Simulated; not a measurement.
# NdI, B3LYP: a self-consistent calculation at fixed positions

Program: an electronic-structure code (development build), plane waves with its own PAW datasets. The cell is a known structure type with other elements put in, at an estimated volume. It was generated, and needn't be a real material.

## Input

Lengths are in Å, energies in eV and positions fractional. Keys for the starting density, mixing and convergence are left out.

```yaml
crystal:
  lattice:
    - [4.561212, 0.0, 0.0]
    - [0.0, 4.561212, 0.0]
    - [0.0, 0.0, 4.561212]
  atoms:
    - { symbol: Nd, position: [0.5, 0.5, 0.5] }
    - { symbol: I, position: [0.0, 0.0, 0.0] }
kpoints:
  mp_grid: { grid: [2, 2, 2], shift: [0, 0, 0] }
magnetization:
  spin_polarized: false
scf:
  occupations: { method: fermi_dirac }
hamiltonian:
  pseudopotentials: { kind: paw }
  xc: b3lyp
basis:
  ecutwfc: 420
```

## Result

The hybrid ran on the mesh above. Its free energy and density were then corrected to a 4×4×4 mesh, by adding the change that a BLYP run showed between the two meshes.

- Free energy: -14871.7718 eV per cell, -7435.8859 eV per atom (its zero depends on the PAW datasets)
- Valence electrons: 31
- Spin: not polarised

Electrons near each atom are the smooth valence density's integral over a sphere (radii in Å: Nd 1.40, I 1.40). The spheres may overlap, only waves up to 11 Å⁻¹ are summed, and the values aren't ionic charges.

| Atom | Electrons |
|---|---|
| Nd 1 | 11.52 |
| I 2 | 15.08 |

Long-wave Fourier components of the smooth valence density, as its integral over the cell times exp(-iG·r), in electrons:

| h k l | d, Å | Re | Im |
|---|---|---|---|
| 0 0 1 | 4.561 | 3.70 | 0.00 |
| 0 1 0 | 4.561 | 3.69 | 0.00 |
| 1 0 0 | 4.561 | 3.72 | 0.00 |
| 0 1 1 | 3.225 | 18.0 | 0.00 |
| 0 1 -1 | 3.225 | 18.0 | 0.00 |
| 1 0 1 | 3.225 | 18.0 | 0.00 |
| 1 0 -1 | 3.225 | 18.0 | 0.00 |
| 1 1 0 | 3.225 | 18.0 | 0.00 |
| 1 -1 0 | 3.225 | 18.0 | 0.00 |
| 1 1 1 | 2.633 | 3.24 | 0.00 |
| 1 1 -1 | 2.633 | 3.24 | 0.00 |
| 1 -1 1 | 2.633 | 3.24 | 0.00 |
| 1 -1 -1 | 2.633 | 3.24 | 0.00 |
| 0 0 2 | 2.281 | 12.2 | 0.00 |

A later search on this cell and these settings reached a state 169 meV per atom lower, so the state above isn't the ground state.
